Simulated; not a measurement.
# Br6TeCs2, a composed functional: a self-consistent calculation at fixed positions

Program: an electronic-structure code (development build), plane waves with its own PAW datasets. The cell matches entry 7222860 of the Crystallography Open Database, at 1.040 times its volume per atom.

## Input

Lengths are in Å, energies in eV and positions fractional. Keys for the starting density, mixing and convergence are left out.

```yaml
crystal:
  lattice:
    - [0.0, 5.507993, 5.507993]
    - [5.507993, 0.0, 5.507993]
    - [5.507993, 5.507993, 0.0]
  atoms:
    - { symbol: Br, position: [0.7514, 0.2486, 0.2486] }
    - { symbol: Br, position: [0.2486, 0.7514, 0.2486] }
    - { symbol: Br, position: [0.2486, 0.7514, 0.7514] }
    - { symbol: Br, position: [0.7514, 0.2486, 0.7514] }
    - { symbol: Br, position: [0.2486, 0.2486, 0.7514] }
    - { symbol: Br, position: [0.7514, 0.7514, 0.2486] }
    - { symbol: Te, position: [0.0, 0.0, 0.0] }
    - { symbol: Cs, position: [0.25, 0.25, 0.25] }
    - { symbol: Cs, position: [0.75, 0.75, 0.75] }
kpoints:
  mp_grid: { grid: [3, 3, 3], shift: [0.0, 0.0, 0.0] }
magnetization:
  spin_polarized: false
scf:
  occupations: { method: gaussian, width: 0.0828 }
  lower_state_search: "off"
hamiltonian:
  pseudopotentials: { kind: paw }
  xc:
    exchange: { pbe: { weight: 1.0, kappa: 0.772, mu: 0.1608 } }
    correlation: pbe
basis:
  ecutwfc: 420
```

## Result

- Free energy: -34666.5202 eV per cell, -3851.8356 eV per atom (its zero depends on the PAW datasets)
- Energy extrapolated to zero smearing: -34666.5202 eV per cell
- Valence electrons: 76
- k-points at the start of the run: 4
- Spin: not polarised

Electrons near each atom are the smooth valence density's integral over a sphere (radii in Å: Br 1.40, Te 1.40, Cs 1.40). The spheres may overlap, only waves up to 11 Å⁻¹ are summed, and the values aren't ionic charges.

| Atom | Electrons |
|---|---|
| Br 1 | 6.03 |
| Br 2 | 6.03 |
| Br 3 | 6.03 |
| Br 4 | 6.03 |
| Br 5 | 6.03 |
| Br 6 | 6.03 |
| Te 7 | 13.78 |
| Cs 8 | 6.68 |
| Cs 9 | 6.68 |

Long-wave Fourier components of the smooth valence density, as its integral over the cell times exp(-iG·r), in electrons:

| h k l | d, Å | Re | Im |
|---|---|---|---|
| 0 0 1 | 6.360 | 14.0 | 0.00 |
| 0 1 0 | 6.360 | 14.0 | 0.00 |
| 1 0 0 | 6.360 | 14.0 | 0.00 |
| 1 1 1 | 6.360 | 14.0 | 0.00 |
| 0 1 1 | 5.508 | 11.5 | 0.00 |
| 1 0 1 | 5.508 | 11.5 | 0.00 |
| 1 1 0 | 5.508 | 11.5 | 0.00 |
| 1 2 1 | 3.895 | 11.7 | 0.00 |
| 2 1 1 | 3.895 | 11.7 | 0.00 |
| 0 1 -1 | 3.895 | 11.7 | 0.00 |
| 1 0 -1 | 3.895 | 11.7 | 0.00 |
| 1 1 2 | 3.895 | 11.7 | 0.00 |
| 1 -1 0 | 3.895 | 11.7 | 0.00 |
| 0 1 2 | 3.321 | 9.91 | 0.00 |

This state isn't known to be the ground state.
